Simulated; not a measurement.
# Al2Li, PBE: a self-consistent calculation at fixed positions

Program: an electronic-structure code (development build), plane waves with its own PAW datasets. The cell is a crystal's, with a point defect. It was generated, and needn't be a real material.

## Input

Lengths are in Å, energies in eV and positions fractional. Keys for the starting density, mixing and convergence are left out.

```yaml
crystal:
  lattice:
    - [-0.002661, 3.123358, 3.216899]
    - [3.100823, 0.057887, 3.156351]
    - [3.169613, 3.1316, -0.010903]
  atoms:
    - { symbol: Al, position: [0.241198, 0.281063, 0.217657] }
    - { symbol: Al, position: [0.758655, 0.724145, 0.741088] }
    - { symbol: Li, position: [0.502685, 0.492252, 0.501841] }
kpoints:
  mp_grid: { grid: [5, 5, 5], shift: [0.5, 0.5, 0.0] }
magnetization:
  spin_polarized: false
scf:
  occupations: { method: cold, width: 0.0325 }
  lower_state_search: "off"
hamiltonian:
  pseudopotentials: { kind: paw }
  xc: pbe
basis:
  ecutwfc: 420
```

## Result

- Free energy: -1278.9443 eV per cell, -426.3148 eV per atom (its zero depends on the PAW datasets)
- Energy extrapolated to zero smearing: -1278.9443 eV per cell
- Valence electrons: 9
- k-points at the start of the run: 63
- Spin: not polarised

Electrons near each atom are the smooth valence density's integral over a sphere (radii in Å: Al 1.40, Li 1.40). The spheres may overlap, only waves up to 11 Å⁻¹ are summed, and the values aren't ionic charges.

| Atom | Electrons |
|---|---|
| Al 1 | 1.78 |
| Al 2 | 1.78 |
| Li 3 | 2.96 |

Long-wave Fourier components of the smooth valence density, as its integral over the cell times exp(-iG·r), in electrons:

| h k l | d, Å | Re | Im |
|---|---|---|---|
| 0 0 1 | 3.661 | -1.92 | 0.06 |
| 1 0 0 | 3.647 | -1.94 | 0.04 |
| 1 1 1 | 3.645 | -1.96 | -0.02 |
| 0 1 0 | 3.556 | -2.37 | -0.10 |
| 1 1 0 | 3.191 | 0.80 | 0.08 |
| 0 1 1 | 3.135 | 0.88 | -0.05 |
| 1 0 1 | 3.098 | 0.94 | -0.19 |
| 1 0 -1 | 2.263 | 1.48 | 0.00 |
| 2 1 1 | 2.241 | 1.45 | 0.00 |
| 1 1 2 | 2.228 | 1.45 | -0.01 |
| 1 2 1 | 2.211 | 1.49 | 0.10 |
| 0 1 -1 | 2.205 | 1.48 | 0.10 |
| 1 -1 0 | 2.180 | 1.44 | -0.10 |
| 2 1 0 | 1.933 | -1.47 | -0.02 |

This state isn't known to be the ground state.
